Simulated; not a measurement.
# Zn4Ho2, r2SCAN: a self-consistent calculation at fixed positions

Program: an electronic-structure code (development build), plane waves with its own PAW datasets. The cell is a crystal's, with a point defect. It was generated, and needn't be a real material.

## Input

Lengths are in Å, energies in eV and positions fractional. Keys for the starting density, mixing and convergence are left out.

```yaml
crystal:
  lattice:
    - [-2.358534, 3.555686, 3.898096]
    - [4.629937, -0.020804, -0.031907]
    - [2.325731, 3.497498, -3.863478]
  atoms:
    - { symbol: Zn, position: [0.214966, 0.14235, 0.888069] }
    - { symbol: Ho, position: [0.637009, 0.18249, 0.317053] }
    - { symbol: Zn, position: [0.816616, 0.890279, 0.126002] }
    - { symbol: Zn, position: [0.350197, 0.821265, 0.687703] }
    - { symbol: Zn, position: [0.762068, 0.573887, 0.700073] }
    - { symbol: Ho, position: [0.208823, 0.455873, 0.295489] }
kpoints:
  mp_grid: { grid: [4, 5, 4], shift: [0.0, 0.5, 0.0] }
magnetization:
  spin_polarized: false
scf:
  occupations: { method: fermi_dirac }
  lower_state_search: standard
hamiltonian:
  pseudopotentials: { kind: paw }
  xc: r2scan
basis:
  ecutwfc: 500
```

## Result

- Free energy: -35958.0490 eV per cell, -5993.0082 eV per atom (its zero depends on the PAW datasets)
- Energy extrapolated to zero smearing: -35957.6796 eV per cell
- Valence electrons: 90
- k-points at the start of the run: 42
- Spin: not polarised

Electrons near each atom are the smooth valence density's integral over a sphere (radii in Å: Zn 1.40, Ho 1.40). The spheres may overlap, only waves up to 11 Å⁻¹ are summed, and the values aren't ionic charges.

| Atom | Electrons |
|---|---|
| Zn 1 | 11.26 |
| Ho 2 | 19.14 |
| Zn 3 | 11.31 |
| Zn 4 | 11.30 |
| Zn 5 | 11.01 |
| Ho 6 | 18.94 |

Long-wave Fourier components of the smooth valence density, as its integral over the cell times exp(-iG·r), in electrons:

| h k l | d, Å | Re | Im |
|---|---|---|---|
| 1 0 0 | 5.235 | -5.86 | -2.35 |
| 0 0 1 | 5.185 | -4.04 | -14.1 |
| 1 -1 -1 | 3.996 | -2.54 | -8.55 |
| 0 1 0 | 3.947 | 0.38 | -7.14 |
| 1 -1 0 | 3.886 | -3.42 | 4.19 |
| 1 0 -1 | 3.864 | 2.71 | -1.06 |
| 0 1 1 | 3.854 | -7.63 | 3.83 |
| 1 0 1 | 3.526 | 15.4 | -1.94 |
| 2 -1 -1 | 2.764 | -14.1 | 8.64 |
| 1 -1 -2 | 2.737 | 12.5 | 1.26 |
| 1 1 0 | 2.720 | -8.57 | 9.77 |
| 0 1 -1 | 2.717 | 26.4 | -1.55 |
| 2 -1 0 | 2.661 | 33.4 | 4.25 |
| 1 -1 1 | 2.634 | 35.9 | 5.35 |

This state isn't known to be the ground state.
